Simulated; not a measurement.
# Be2Te2, r2SCANh: a self-consistent calculation at fixed positions

Program: an electronic-structure code (development build), plane waves with its own PAW datasets. The cell is a known structure type with other elements put in, then strained and with its atoms displaced. It was generated, and needn't be a real material.

## Input

Lengths are in Å, energies in eV and positions fractional. Keys for the starting density, mixing and convergence are left out.

```yaml
crystal:
  lattice:
    - [3.748238, 0.01499, 0.013153]
    - [-1.861137, 3.248813, 0.002545]
    - [0.020521, 0.016432, 5.857251]
  atoms:
    - { symbol: Be, position: [0.991678, 0.998225, 0.99616] }
    - { symbol: Be, position: [0.005096, 0.002389, 0.498099] }
    - { symbol: Te, position: [0.330629, 0.670931, 0.252928] }
    - { symbol: Te, position: [0.667497, 0.330868, 0.748699] }
kpoints:
  mp_grid: { grid: [4, 4, 2], shift: [0, 0, 0] }
magnetization:
  spin_polarized: false
scf:
  occupations: { method: fermi_dirac }
hamiltonian:
  pseudopotentials: { kind: paw }
  xc: r2scanh
basis:
  ecutwfc: 500
```

## Result

The hybrid ran on the mesh above. Its free energy and density were then corrected to a 6×6×3 mesh, by adding the change that an r2SCAN run showed between the two meshes.

- Free energy: -14175.8053 eV per cell, -3543.9513 eV per atom (its zero depends on the PAW datasets)
- Valence electrons: 36
- k-points at the start of the run: 20
- Spin: not polarised

Electrons near each atom are the smooth valence density's integral over a sphere (radii in Å: Be 1.31, Te 1.40). The spheres may overlap, only waves up to 11 Å⁻¹ are summed, and the values aren't ionic charges.

| Atom | Electrons |
|---|---|
| Be 1 | 1.68 |
| Be 2 | 1.72 |
| Te 3 | 14.30 |
| Te 4 | 14.31 |

Long-wave Fourier components of the smooth valence density, as its integral over the cell times exp(-iG·r), in electrons:

| h k l | d, Å | Re | Im |
|---|---|---|---|
| 0 0 1 | 5.857 | -0.36 | 0.02 |
| 1 0 0 | 3.260 | -8.68 | -0.05 |
| 0 1 0 | 3.256 | -8.49 | 0.05 |
| 1 -1 0 | 3.237 | -9.41 | -0.11 |
| 0 0 2 | 2.929 | -17.6 | 0.24 |
| 1 0 1 | 2.859 | -15.6 | 0.04 |
| 0 1 1 | 2.853 | 15.9 | -0.15 |
| 0 1 -1 | 2.839 | -15.6 | 0.02 |
| 1 0 -1 | 2.838 | 15.7 | 0.21 |
| 1 -1 1 | 2.837 | 15.3 | 0.14 |
| 1 -1 -1 | 2.829 | -15.1 | -0.23 |
| 1 0 2 | 2.188 | 6.97 | -0.01 |
| 0 1 2 | 2.183 | 6.20 | -0.08 |
| 1 -1 2 | 2.175 | 6.77 | 0.02 |

This state isn't known to be the ground state.
